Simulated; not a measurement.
# Sc4Pt6Si4, PBEsol: a self-consistent calculation at fixed positions

Program: an electronic-structure code (development build), plane waves with its own PAW datasets. The cell is strained, with displaced atoms. It was generated, and needn't be a real material.

## Input

Lengths are in Å, energies in eV and positions fractional. Keys for the starting density, mixing and convergence are left out.

```yaml
crystal:
  lattice:
    - [6.128962, 0.016102, 0.002274]
    - [0.022015, 8.994798, -0.181906]
    - [0.001444, -0.084504, 3.88812]
  atoms:
    - { symbol: Sc, position: [0.407451, 0.16125, 0.941848] }
    - { symbol: Sc, position: [0.607687, 0.824759, 0.995351] }
    - { symbol: Sc, position: [0.879758, 0.321449, 0.02159] }
    - { symbol: Sc, position: [0.099164, 0.66852, 0.984496] }
    - { symbol: Pt, position: [0.198846, 0.423761, 0.499282] }
    - { symbol: Pt, position: [0.79256, 0.592622, 0.508582] }
    - { symbol: Pt, position: [0.668394, 0.096234, 0.496412] }
    - { symbol: Pt, position: [0.320407, 0.913466, 0.497268] }
    - { symbol: Pt, position: [0.990289, 0.003288, 0.975572] }
    - { symbol: Pt, position: [0.508302, 0.512919, 0.980286] }
    - { symbol: Si, position: [0.096338, 0.152089, 0.472063] }
    - { symbol: Si, position: [0.925901, 0.834251, 0.481428] }
    - { symbol: Si, position: [0.579056, 0.34784, 0.466906] }
    - { symbol: Si, position: [0.43971, 0.637715, 0.52802] }
kpoints:
  mp_grid: { grid: [3, 2, 5], shift: [0.5, 0.5, 0.0] }
magnetization:
  spin_polarized: false
scf:
  occupations: { method: cold, width: 0.0709 }
  lower_state_search: "off"
hamiltonian:
  pseudopotentials: { kind: paw }
  xc: pbesol
basis:
  ecutwfc: 420
```

## Result

- Free energy: -85249.0046 eV per cell, -6089.2146 eV per atom (its zero depends on the PAW datasets)
- Energy extrapolated to zero smearing: -85249.0041 eV per cell
- Valence electrons: 168
- k-points at the start of the run: 15
- Spin: not polarised

Electrons near each atom are the smooth valence density's integral over a sphere (radii in Å: Sc 1.40, Pt 1.40, Si 1.40). The spheres may overlap, only waves up to 11 Å⁻¹ are summed, and the values aren't ionic charges.

| Atom | Electrons |
|---|---|
| Sc 1 | 9.94 |
| Sc 2 | 9.80 |
| Sc 3 | 9.73 |
| Sc 4 | 9.74 |
| Pt 5 | 17.22 |
| Pt 6 | 17.47 |
| Pt 7 | 17.29 |
| Pt 8 | 17.20 |
| Pt 9 | 17.30 |
| Pt 10 | 17.58 |
| Si 11 | 3.83 |
| Si 12 | 3.94 |
| Si 13 | 4.13 |
| Si 14 | 4.68 |

Long-wave Fourier components of the smooth valence density, as its integral over the cell times exp(-iG·r), in electrons:

| h k l | d, Å | Re | Im |
|---|---|---|---|
| 0 1 0 | 8.989 | -0.60 | 1.77 |
| 1 0 0 | 6.129 | -6.36 | 3.15 |
| 1 1 0 | 5.076 | 2.97 | -0.49 |
| 1 -1 0 | 5.052 | 2.33 | -0.86 |
| 0 2 0 | 4.494 | 32.5 | -6.66 |
| 0 0 1 | 3.886 | -3.88 | 5.88 |
| 1 2 0 | 3.633 | 22.0 | -1.31 |
| 0 1 -1 | 3.622 | 1.61 | 0.07 |
| 1 -2 0 | 3.615 | -25.4 | -7.10 |
| 0 1 1 | 3.513 | 0.40 | 1.55 |
| 1 0 1 | 3.283 | 5.47 | 1.03 |
| 1 0 -1 | 3.280 | 2.24 | 4.98 |
| 1 1 -1 | 3.120 | 27.2 | -1.36 |
| 1 -1 1 | 3.117 | 26.2 | 6.03 |

This state isn't known to be the ground state.
